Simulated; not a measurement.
# H2Y2C, PBE: a self-consistent calculation at fixed positions

Program: an electronic-structure code (development build), plane waves with its own PAW datasets. The cell is strained, with displaced atoms. It was generated, and needn't be a real material.

## Input

Lengths are in Å, energies in eV and positions fractional. Keys for the starting density, mixing and convergence are left out.

```yaml
crystal:
  lattice:
    - [1.788808, 3.157303, -0.011041]
    - [-1.791281, 3.158731, 0.014996]
    - [-0.042716, 0.003746, 5.892105]
  atoms:
    - { symbol: H, position: [0.379946, 0.296801, 0.643253] }
    - { symbol: H, position: [0.627535, 0.710955, 0.398632] }
    - { symbol: "Y", position: [0.341152, 0.368593, 0.264837] }
    - { symbol: "Y", position: [0.66284, 0.619046, 0.777772] }
    - { symbol: C, position: [0.985462, 0.002181, 0.978848] }
kpoints:
  mp_grid: { grid: [6, 6, 3], shift: [0.5, 0.5, 0.5] }
magnetization:
  spin_polarized: false
scf:
  occupations: { method: fermi_dirac }
  lower_state_search: "off"
hamiltonian:
  pseudopotentials: { kind: paw }
  xc: pbe
basis:
  ecutwfc: 420
```

## Result

- Free energy: -7982.0171 eV per cell, -1596.4034 eV per atom (its zero depends on the PAW datasets)
- Energy extrapolated to zero smearing: -7981.9861 eV per cell
- Valence electrons: 28
- k-points at the start of the run: 54
- Spin: not polarised

Electrons near each atom are the smooth valence density's integral over a sphere (radii in Å: H 0.66, Y 1.40, C 1.06). The spheres may overlap, only waves up to 11 Å⁻¹ are summed, and the values aren't ionic charges.

| Atom | Electrons |
|---|---|
| H 1 | 0.71 |
| H 2 | 0.71 |
| Y 3 | 8.92 |
| Y 4 | 9.13 |
| C 5 | 3.65 |

Long-wave Fourier components of the smooth valence density, as its integral over the cell times exp(-iG·r), in electrons:

| h k l | d, Å | Re | Im |
|---|---|---|---|
| 0 0 1 | 5.892 | 3.09 | 0.63 |
| 1 1 0 | 3.158 | -0.70 | 0.16 |
| 0 1 0 | 3.115 | -5.66 | -0.31 |
| 1 0 0 | 3.113 | -4.47 | 0.36 |
| 0 0 2 | 2.946 | -7.58 | 3.30 |
| 1 1 1 | 2.785 | 11.2 | -0.47 |
| 1 1 -1 | 2.782 | -5.71 | -1.55 |
| 0 1 1 | 2.769 | -3.57 | 0.74 |
| 1 0 -1 | 2.766 | 10.2 | 0.89 |
| 0 1 -1 | 2.739 | 7.83 | 0.70 |
| 1 0 1 | 2.739 | -4.54 | 1.49 |
| 1 1 2 | 2.155 | 4.12 | -0.22 |
| 0 1 2 | 2.155 | 4.45 | -0.36 |
| 1 1 -2 | 2.153 | 1.28 | -0.14 |

This state isn't known to be the ground state.
